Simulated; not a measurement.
# O2Na5SNi, PBE: a self-consistent calculation at fixed positions

Program: an electronic-structure code (development build), plane waves with its own PAW datasets. The cell is strained, with displaced atoms. It was generated, and needn't be a real material.

## Input

Lengths are in Å, energies in eV and positions fractional. Keys for the starting density, mixing and convergence are left out.

```yaml
crystal:
  lattice:
    - [4.521883, -0.072544, 0.049832]
    - [-0.072544, 4.411458, -0.062854]
    - [0.088545, -0.111682, 8.085092]
  atoms:
    - { symbol: O, position: [0.00187, 0.031472, 0.207903] }
    - { symbol: O, position: [0.988414, 0.010253, 0.772275] }
    - { symbol: Na, position: [0.9851, 0.523038, 0.245929] }
    - { symbol: Na, position: [0.506312, 0.005021, 0.2748] }
    - { symbol: Na, position: [0.008251, 0.493273, 0.73699] }
    - { symbol: Na, position: [0.519898, 0.991864, 0.745653] }
    - { symbol: S, position: [0.482796, 0.538538, 0.491581] }
    - { symbol: Na, position: [0.982446, 0.010281, 0.504693] }
    - { symbol: Ni, position: [0.953814, 0.022652, 0.996696] }
kpoints:
  mp_grid: { grid: [4, 4, 3], shift: [0.0, 0.5, 0.0] }
magnetization:
  spin_polarized: false
scf:
  occupations: { method: fermi_dirac }
  lower_state_search: "off"
hamiltonian:
  pseudopotentials: { kind: paw }
  xc: pbe
basis:
  ecutwfc: 420
```

## Result

- Free energy: -15312.9359 eV per cell, -1701.4373 eV per atom (its zero depends on the PAW datasets)
- Energy extrapolated to zero smearing: -15312.8239 eV per cell
- Valence electrons: 81
- k-points at the start of the run: 24
- Spin: not polarised

Electrons near each atom are the smooth valence density's integral over a sphere (radii in Å: O 0.95, Na 1.40, S 1.32, Ni 1.38). The spheres may overlap, only waves up to 11 Å⁻¹ are summed, and the values aren't ionic charges.

| Atom | Electrons |
|---|---|
| O 1 | 5.70 |
| O 2 | 5.68 |
| Na 3 | 8.45 |
| Na 4 | 8.41 |
| Na 5 | 8.47 |
| Na 6 | 8.46 |
| S 7 | 5.30 |
| Na 8 | 8.42 |
| Ni 9 | 18.29 |

Long-wave Fourier components of the smooth valence density, as its integral over the cell times exp(-iG·r), in electrons:

| h k l | d, Å | Re | Im |
|---|---|---|---|
| 0 0 1 | 8.081 | 3.59 | 0.54 |
| 1 0 0 | 4.519 | 29.2 | 6.79 |
| 0 1 0 | 4.409 | 29.6 | -2.15 |
| 0 0 2 | 4.041 | -12.1 | -0.32 |
| 1 0 1 | 3.981 | 14.1 | 4.85 |
| 0 1 -1 | 3.916 | 12.4 | -3.87 |
| 1 0 -1 | 3.909 | 14.2 | 3.15 |
| 0 1 1 | 3.826 | 12.6 | -1.83 |
| 1 -1 0 | 3.208 | 4.52 | 9.88 |
| 1 1 0 | 3.106 | 5.31 | 2.42 |
| 1 0 2 | 3.045 | 7.97 | -1.58 |
| 0 1 -2 | 3.020 | 9.60 | -3.45 |
| 1 -1 1 | 3.018 | 3.29 | 4.12 |
| 1 0 -2 | 2.981 | 8.56 | 6.98 |

This state isn't known to be the ground state.
